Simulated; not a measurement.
# Mg2TlLi, r2SCAN: a self-consistent calculation at fixed positions

Program: an electronic-structure code (development build), plane waves with its own PAW datasets. The cell is strained, with displaced atoms. It was generated, and needn't be a real material.

## Input

Lengths are in Å, energies in eV and positions fractional. Keys for the starting density, mixing and convergence are left out.

```yaml
crystal:
  lattice:
    - [-0.013102, 3.410157, 3.399761]
    - [3.43298, 0.010168, 3.376491]
    - [3.464804, 3.418711, -0.021656]
  atoms:
    - { symbol: Mg, position: [0.261228, 0.245743, 0.262728] }
    - { symbol: Mg, position: [0.750169, 0.738097, 0.746823] }
    - { symbol: Tl, position: [0.013432, 0.9826, 0.006258] }
    - { symbol: Li, position: [0.514147, 0.497883, 0.507759] }
kpoints:
  mp_grid: { grid: [5, 5, 5], shift: [0.5, 0.5, 0.5] }
magnetization:
  spin_polarized: false
scf:
  occupations: { method: cold, width: 0.0128 }
  lower_state_search: "off"
hamiltonian:
  pseudopotentials: { kind: paw }
  xc: r2scan
basis:
  ecutwfc: 500
```

## Result

- Free energy: -15517.0811 eV per cell, -3879.2703 eV per atom (its zero depends on the PAW datasets)
- Energy extrapolated to zero smearing: -15517.0811 eV per cell
- Valence electrons: 36
- k-points at the start of the run: 63
- Spin: not polarised

Electrons near each atom are the smooth valence density's integral over a sphere (radii in Å: Mg 1.40, Tl 1.40, Li 1.40). The spheres may overlap, only waves up to 11 Å⁻¹ are summed, and the values aren't ionic charges.

| Atom | Electrons |
|---|---|
| Mg 1 | 8.89 |
| Mg 2 | 8.89 |
| Tl 3 | 11.48 |
| Li 4 | 2.61 |

Long-wave Fourier components of the smooth valence density, as its integral over the cell times exp(-iG·r), in electrons:

| h k l | d, Å | Re | Im |
|---|---|---|---|
| 0 0 1 | 3.974 | 6.02 | -0.22 |
| 1 0 0 | 3.961 | 6.23 | -0.54 |
| 1 1 1 | 3.941 | 8.50 | 0.12 |
| 0 1 0 | 3.925 | 6.34 | 0.92 |
| 0 1 1 | 3.455 | -5.01 | 0.17 |
| 1 0 1 | 3.409 | -5.05 | -0.27 |
| 1 1 0 | 3.399 | -5.05 | -0.18 |
| 1 0 -1 | 2.439 | 19.6 | -0.38 |
| 1 1 2 | 2.433 | 19.4 | -1.13 |
| 1 -1 0 | 2.420 | 19.3 | -2.26 |
| 2 1 1 | 2.408 | 19.2 | -1.49 |
| 1 2 1 | 2.407 | 19.3 | 0.76 |
| 0 1 -1 | 2.406 | 19.3 | 1.88 |
| 0 1 2 | 2.088 | 3.97 | 0.24 |

This state isn't known to be the ground state.
